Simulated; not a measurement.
# Yb4Rh4In4, r2SCAN: a self-consistent calculation at fixed positions

Program: an electronic-structure code (development build), plane waves with its own PAW datasets. The cell is strained, with displaced atoms. It was generated, and needn't be a real material.

## Input

Lengths are in Å, energies in eV and positions fractional. Keys for the starting density, mixing and convergence are left out.

```yaml
crystal:
  lattice:
    - [7.077248, 0.032505, -0.003759]
    - [0.019426, 4.210609, 0.005891]
    - [-0.004605, 0.012079, 8.559878]
  atoms:
    - { symbol: Yb, position: [0.041021, 0.247416, 0.823749] }
    - { symbol: Yb, position: [0.471251, 0.750022, 0.326759] }
    - { symbol: Yb, position: [0.54052, 0.240816, 0.672263] }
    - { symbol: Yb, position: [0.9619, 0.750201, 0.175083] }
    - { symbol: Rh, position: [0.742077, 0.257449, 0.363009] }
    - { symbol: Rh, position: [0.747514, 0.742388, 0.861107] }
    - { symbol: Rh, position: [0.239437, 0.24092, 0.134941] }
    - { symbol: Rh, position: [0.249525, 0.746447, 0.63397] }
    - { symbol: In, position: [0.147398, 0.243115, 0.441598] }
    - { symbol: In, position: [0.352014, 0.741134, 0.944633] }
    - { symbol: In, position: [0.639089, 0.26192, 0.056535] }
    - { symbol: In, position: [0.852936, 0.742047, 0.557642] }
kpoints:
  mp_grid: { grid: [3, 4, 2], shift: [0.5, 0.0, 0.0] }
magnetization:
  spin_polarized: false
scf:
  occupations: { method: fermi_dirac }
  lower_state_search: standard
hamiltonian:
  pseudopotentials: { kind: paw }
  xc: r2scan
basis:
  ecutwfc: 500
```

## Result

- Free energy: -103340.5626 eV per cell, -8611.7135 eV per atom (its zero depends on the PAW datasets)
- Energy extrapolated to zero smearing: -103340.2517 eV per cell
- Valence electrons: 216
- k-points at the start of the run: 14
- Spin: not polarised

Electrons near each atom are the smooth valence density's integral over a sphere (radii in Å: Yb 1.40, Rh 1.40, In 1.40). The spheres may overlap, only waves up to 11 Å⁻¹ are summed, and the values aren't ionic charges.

| Atom | Electrons |
|---|---|
| Yb 1 | 22.05 |
| Yb 2 | 22.06 |
| Yb 3 | 22.05 |
| Yb 4 | 22.05 |
| Rh 5 | 16.34 |
| Rh 6 | 16.32 |
| Rh 7 | 16.33 |
| Rh 8 | 16.32 |
| In 9 | 11.60 |
| In 10 | 11.60 |
| In 11 | 11.60 |
| In 12 | 11.61 |

Long-wave Fourier components of the smooth valence density, as its integral over the cell times exp(-iG·r), in electrons:

| h k l | d, Å | Re | Im |
|---|---|---|---|
| 0 0 1 | 8.560 | -0.85 | -0.07 |
| 1 0 0 | 7.077 | -0.65 | 0.80 |
| 1 0 -1 | 5.457 | 12.9 | -1.48 |
| 1 0 1 | 5.451 | 14.4 | -1.07 |
| 0 0 2 | 4.280 | -23.4 | -0.51 |
| 0 1 0 | 4.210 | -0.67 | 0.07 |
| 0 1 1 | 3.782 | 14.0 | -0.02 |
| 0 1 -1 | 3.774 | -15.4 | -0.38 |
| 1 0 -2 | 3.664 | 15.9 | -0.14 |
| 1 0 2 | 3.660 | -18.6 | -3.48 |
| 1 1 0 | 3.633 | -1.29 | -2.39 |
| 1 -1 0 | 3.604 | 1.39 | -1.98 |
| 2 0 0 | 3.538 | 6.46 | -6.51 |
| 1 1 1 | 3.347 | -13.3 | -1.17 |

This state isn't known to be the ground state.
